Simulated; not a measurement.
# Lu2Cl2O2, a composed functional: a self-consistent calculation at fixed positions

Program: an electronic-structure code (development build), plane waves with its own PAW datasets. The cell is a known structure type with other elements put in, then strained and with its atoms displaced. It was generated, and needn't be a real material.

## Input

Lengths are in Å, energies in eV and positions fractional. Keys for the starting density, mixing and convergence are left out.

```yaml
crystal:
  lattice:
    - [3.696777, -0.03494, 0.052448]
    - [-0.03494, 3.606413, -0.019432]
    - [0.116387, -0.043122, 8.15461]
  atoms:
    - { symbol: Lu, position: [0.729177, 0.777416, 0.363996] }
    - { symbol: Lu, position: [0.288616, 0.245023, 0.629727] }
    - { symbol: Cl, position: [0.261868, 0.243325, 0.18442] }
    - { symbol: Cl, position: [0.714375, 0.734267, 0.829822] }
    - { symbol: O, position: [0.744787, 0.274112, 0.498505] }
    - { symbol: O, position: [0.282099, 0.789104, 0.494075] }
kpoints:
  mp_grid: { grid: [5, 5, 3], shift: [0.0, 0.5, 0.5] }
magnetization:
  spin_polarized: false
scf:
  occupations: { method: fermi_dirac }
  lower_state_search: "off"
hamiltonian:
  pseudopotentials: { kind: paw }
  xc: { exchange: b88, correlation: pbe }
basis:
  ecutwfc: 420
```

## Result

- Free energy: -32849.8119 eV per cell, -5474.9686 eV per atom (its zero depends on the PAW datasets)
- Energy extrapolated to zero smearing: -32849.8119 eV per cell
- Valence electrons: 76
- k-points at the start of the run: 38
- Spin: not polarised

Electrons near each atom are the smooth valence density's integral over a sphere (radii in Å: Lu 1.40, Cl 1.28, O 0.95). The spheres may overlap, only waves up to 11 Å⁻¹ are summed, and the values aren't ionic charges.

| Atom | Electrons |
|---|---|
| Lu 1 | 23.38 |
| Lu 2 | 23.39 |
| Cl 3 | 6.25 |
| Cl 4 | 6.22 |
| O 5 | 5.90 |
| O 6 | 5.93 |

Long-wave Fourier components of the smooth valence density, as its integral over the cell times exp(-iG·r), in electrons:

| h k l | d, Å | Re | Im |
|---|---|---|---|
| 0 0 1 | 8.152 | -37.3 | -1.14 |
| 0 0 2 | 4.076 | 0.79 | 0.90 |
| 1 0 0 | 3.695 | -9.63 | 0.39 |
| 0 1 0 | 3.606 | 4.04 | -0.39 |
| 1 0 1 | 3.402 | 24.4 | -1.46 |
| 1 0 -1 | 3.330 | -13.9 | 2.33 |
| 0 1 -1 | 3.310 | -22.5 | 3.61 |
| 0 1 1 | 3.285 | 16.5 | -1.39 |
| 1 0 2 | 2.777 | -36.7 | 0.61 |
| 0 0 3 | 2.717 | 11.9 | 1.74 |
| 0 1 -2 | 2.715 | 37.1 | -2.89 |
| 1 0 -2 | 2.700 | 36.0 | -2.06 |
| 0 1 2 | 2.687 | -36.6 | 1.07 |
| 1 -1 0 | 2.605 | 27.5 | -0.47 |

This state isn't known to be the ground state.
